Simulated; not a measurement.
# Ru2Si2Ce2, r2SCAN: a self-consistent calculation at fixed positions

Program: an electronic-structure code (development build), plane waves with its own PAW datasets. The cell is a known structure type with other elements put in, then strained and with its atoms displaced. It was generated, and needn't be a real material.

## Input

Lengths are in Å, energies in eV and positions fractional. Keys for the starting density, mixing and convergence are left out.

```yaml
crystal:
  lattice:
    - [4.335969, -0.170197, -0.0266]
    - [-2.315379, 3.786788, 0.013005]
    - [-0.050149, -0.000642, 7.93101]
  atoms:
    - { symbol: Ru, position: [0.360875, 0.690895, 0.766404] }
    - { symbol: Ru, position: [0.6584, 0.350014, 0.250838] }
    - { symbol: Si, position: [0.324637, 0.649485, 0.269438] }
    - { symbol: Si, position: [0.648308, 0.358949, 0.760418] }
    - { symbol: Ce, position: [0.965251, 0.988141, 0.013852] }
    - { symbol: Ce, position: [0.993416, 0.004492, 0.471174] }
kpoints:
  mp_grid: { grid: [5, 5, 3], shift: [0.0, 0.5, 0.0] }
magnetization:
  spin_polarized: false
scf:
  occupations: { method: fermi_dirac, width: 0.1467 }
  lower_state_search: standard
hamiltonian:
  pseudopotentials: { kind: paw }
  xc: r2scan
basis:
  ecutwfc: 500
```

## Result

- Free energy: -26242.5010 eV per cell, -4373.7502 eV per atom (its zero depends on the PAW datasets)
- Energy extrapolated to zero smearing: -26242.1800 eV per cell
- Valence electrons: 64
- k-points at the start of the run: 38
- Spin: not polarised

Electrons near each atom are the smooth valence density's integral over a sphere (radii in Å: Ru 1.40, Si 1.40, Ce 1.40). The spheres may overlap, only waves up to 11 Å⁻¹ are summed, and the values aren't ionic charges.

| Atom | Electrons |
|---|---|
| Ru 1 | 15.17 |
| Ru 2 | 15.31 |
| Si 3 | 3.63 |
| Si 4 | 3.44 |
| Ce 5 | 9.32 |
| Ce 6 | 9.33 |

Long-wave Fourier components of the smooth valence density, as its integral over the cell times exp(-iG·r), in electrons:

| h k l | d, Å | Re | Im |
|---|---|---|---|
| 0 0 1 | 7.931 | 1.39 | -2.83 |
| 0 0 2 | 3.965 | -14.7 | 4.60 |
| 1 -1 0 | 3.868 | 1.75 | 0.61 |
| 0 1 0 | 3.693 | -0.74 | 1.80 |
| 1 0 0 | 3.610 | -3.32 | 2.21 |
| 1 -1 -1 | 3.491 | 16.4 | 3.74 |
| 1 -1 1 | 3.462 | -17.1 | -1.31 |
| 0 1 -1 | 3.349 | 16.0 | 0.48 |
| 0 1 1 | 3.347 | -16.5 | 2.35 |
| 1 0 -1 | 3.299 | -15.4 | 2.90 |
| 1 0 1 | 3.272 | 13.9 | -2.34 |
| 1 -1 -2 | 2.784 | 17.1 | 1.90 |
| 1 -1 2 | 2.754 | 13.6 | 1.23 |
| 0 1 -2 | 2.704 | 17.8 | -0.51 |

This state isn't known to be the ground state.
